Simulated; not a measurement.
# AuO4Ba2Na, a composed functional: a self-consistent calculation at fixed positions

Program: an electronic-structure code (development build), plane waves with its own PAW datasets. The system is an isolated atom, molecule or cluster in a periodic box.

## Input

Lengths are in Å, energies in eV and positions fractional. Keys for the starting density, mixing and convergence are left out.

```yaml
crystal:
  lattice:
    - [15.069068, 0.0, 0.0]
    - [0.0, 16.92512, 0.0]
    - [0.0, 0.0, 16.508696]
  atoms:
    - { symbol: Au, position: [0.535918874, 0.444183698, 0.522029561] }
    - { symbol: O, position: [0.574970899, 0.422223711, 0.397410754] }
    - { symbol: O, position: [0.607945641, 0.349060666, 0.54938605] }
    - { symbol: O, position: [0.505682694, 0.457818992, 0.642134435] }
    - { symbol: O, position: [0.478048332, 0.539663611, 0.4923638] }
    - { symbol: Ba, position: [0.395245152, 0.469416466, 0.357865565] }
    - { symbol: Ba, position: [0.596276875, 0.592189035, 0.381314034] }
    - { symbol: Na, position: [0.392054359, 0.650939334, 0.462148055] }
kpoints:
  mp_grid: { grid: [1, 1, 1], shift: [0.0, 0.0, 0.0] }
magnetization:
  spin_polarized: false
scf:
  occupations: { method: fermi_dirac }
  lower_state_search: "off"
hamiltonian:
  pseudopotentials: { kind: paw }
  xc: { exchange: r2scan, correlation: pbesol }
basis:
  ecutwfc: 500
```

## Result

- Free energy: -28885.1802 eV per cell, -3610.6475 eV per atom (its zero depends on the PAW datasets)
- Energy extrapolated to zero smearing: -28884.9464 eV per cell
- Valence electrons: 72
- k-points at the start of the run: 1
- Spin: not polarised

Electrons near each atom are the smooth valence density's integral over a sphere (radii in Å: Au 1.40, O 0.95, Ba 1.40, Na 1.40). The spheres may overlap, only waves up to 11 Å⁻¹ are summed, and the values aren't ionic charges.

| Atom | Electrons |
|---|---|
| Au 1 | 18.13 |
| O 2 | 5.48 |
| O 3 | 5.41 |
| O 4 | 5.40 |
| O 5 | 5.69 |
| Ba 6 | 7.31 |
| Ba 7 | 7.32 |
| Na 8 | 8.21 |

Long-wave Fourier components of the smooth valence density, as its integral over the cell times exp(-iG·r), in electrons:

| h k l | d, Å | Re | Im |
|---|---|---|---|
| 0 1 0 | 16.925 | -60.4 | -4.20 |
| 0 0 1 | 16.509 | -60.3 | -10.0 |
| 1 0 0 | 15.069 | -62.4 | 4.43 |
| 0 1 1 | 11.818 | 55.9 | 12.0 |
| 0 1 -1 | 11.818 | 44.3 | -4.54 |
| 1 1 0 | 11.255 | 60.2 | 0.86 |
| 1 -1 0 | 11.255 | 45.8 | -8.32 |
| 1 0 1 | 11.130 | 50.1 | 2.40 |
| 1 0 -1 | 11.130 | 55.0 | -11.2 |
| 1 1 1 | 9.299 | -54.7 | -3.98 |
| 1 1 -1 | 9.299 | -48.8 | 3.74 |
| 1 -1 1 | 9.299 | -30.2 | 0.94 |
| 1 -1 -1 | 9.299 | -43.5 | 14.9 |
| 0 2 0 | 8.463 | 33.6 | 9.79 |

This state isn't known to be the ground state.
